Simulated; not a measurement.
# Si6N2, PBE: a self-consistent calculation at fixed positions

Program: an electronic-structure code (development build), plane waves with its own PAW datasets. The cell is a known structure type with other elements put in, then strained and with its atoms displaced. It was generated, and needn't be a real material.

## Input

Lengths are in Å, energies in eV and positions fractional. Keys for the starting density, mixing and convergence are left out.

```yaml
crystal:
  lattice:
    - [4.279294, 0.021321, -0.062737]
    - [-2.121182, 3.674943, 0.041189]
    - [-0.095482, 0.017259, 6.536489]
  atoms:
    - { symbol: Si, position: [0.804093, 0.161244, 0.100692] }
    - { symbol: Si, position: [0.634943, 0.843734, 0.598051] }
    - { symbol: Si, position: [0.780387, 0.587351, 0.098262] }
    - { symbol: Si, position: [0.16782, 0.809738, 0.5956] }
    - { symbol: Si, position: [0.360171, 0.180422, 0.052816] }
    - { symbol: Si, position: [0.193707, 0.377526, 0.588513] }
    - { symbol: "N", position: [0.312854, 0.686262, 0.262645] }
    - { symbol: "N", position: [0.676172, 0.348016, 0.706936] }
kpoints:
  mp_grid: { grid: [5, 5, 3], shift: [0.5, 0.0, 0.5] }
magnetization:
  spin_polarized: false
scf:
  occupations: { method: fermi_dirac }
  lower_state_search: "off"
hamiltonian:
  pseudopotentials: { kind: paw }
  xc: pbe
basis:
  ecutwfc: 420
```

## Result

- Free energy: -4561.4677 eV per cell, -570.1835 eV per atom (its zero depends on the PAW datasets)
- Energy extrapolated to zero smearing: -4561.4008 eV per cell
- Valence electrons: 34
- k-points at the start of the run: 38
- Spin: not polarised

Electrons near each atom are the smooth valence density's integral over a sphere (radii in Å: Si 1.40, N 1.02). The spheres may overlap, only waves up to 11 Å⁻¹ are summed, and the values aren't ionic charges.

| Atom | Electrons |
|---|---|
| Si 1 | 4.35 |
| Si 2 | 4.39 |
| Si 3 | 4.51 |
| Si 4 | 4.45 |
| Si 5 | 4.36 |
| Si 6 | 4.43 |
| N 7 | 4.52 |
| N 8 | 4.63 |

Long-wave Fourier components of the smooth valence density, as its integral over the cell times exp(-iG·r), in electrons:

| h k l | d, Å | Re | Im |
|---|---|---|---|
| 0 0 1 | 6.534 | -1.28 | 0.36 |
| 1 0 0 | 3.716 | -3.28 | 0.08 |
| 0 1 0 | 3.685 | -3.37 | 0.05 |
| 1 -1 0 | 3.684 | -4.31 | -0.59 |
| 0 0 2 | 3.267 | -2.83 | -8.53 |
| 1 0 -1 | 3.262 | 4.30 | 2.07 |
| 1 -1 -1 | 3.248 | -3.24 | -2.96 |
| 0 1 1 | 3.218 | 4.89 | -2.56 |
| 0 1 -1 | 3.203 | -3.79 | -1.91 |
| 1 0 1 | 3.199 | -4.27 | 1.72 |
| 1 -1 1 | 3.171 | 4.88 | -1.06 |
| 1 0 -2 | 2.482 | -0.01 | -0.29 |
| 1 -1 -2 | 2.479 | 4.46 | -0.49 |
| 0 1 2 | 2.451 | 0.88 | -0.11 |

This state isn't known to be the ground state.
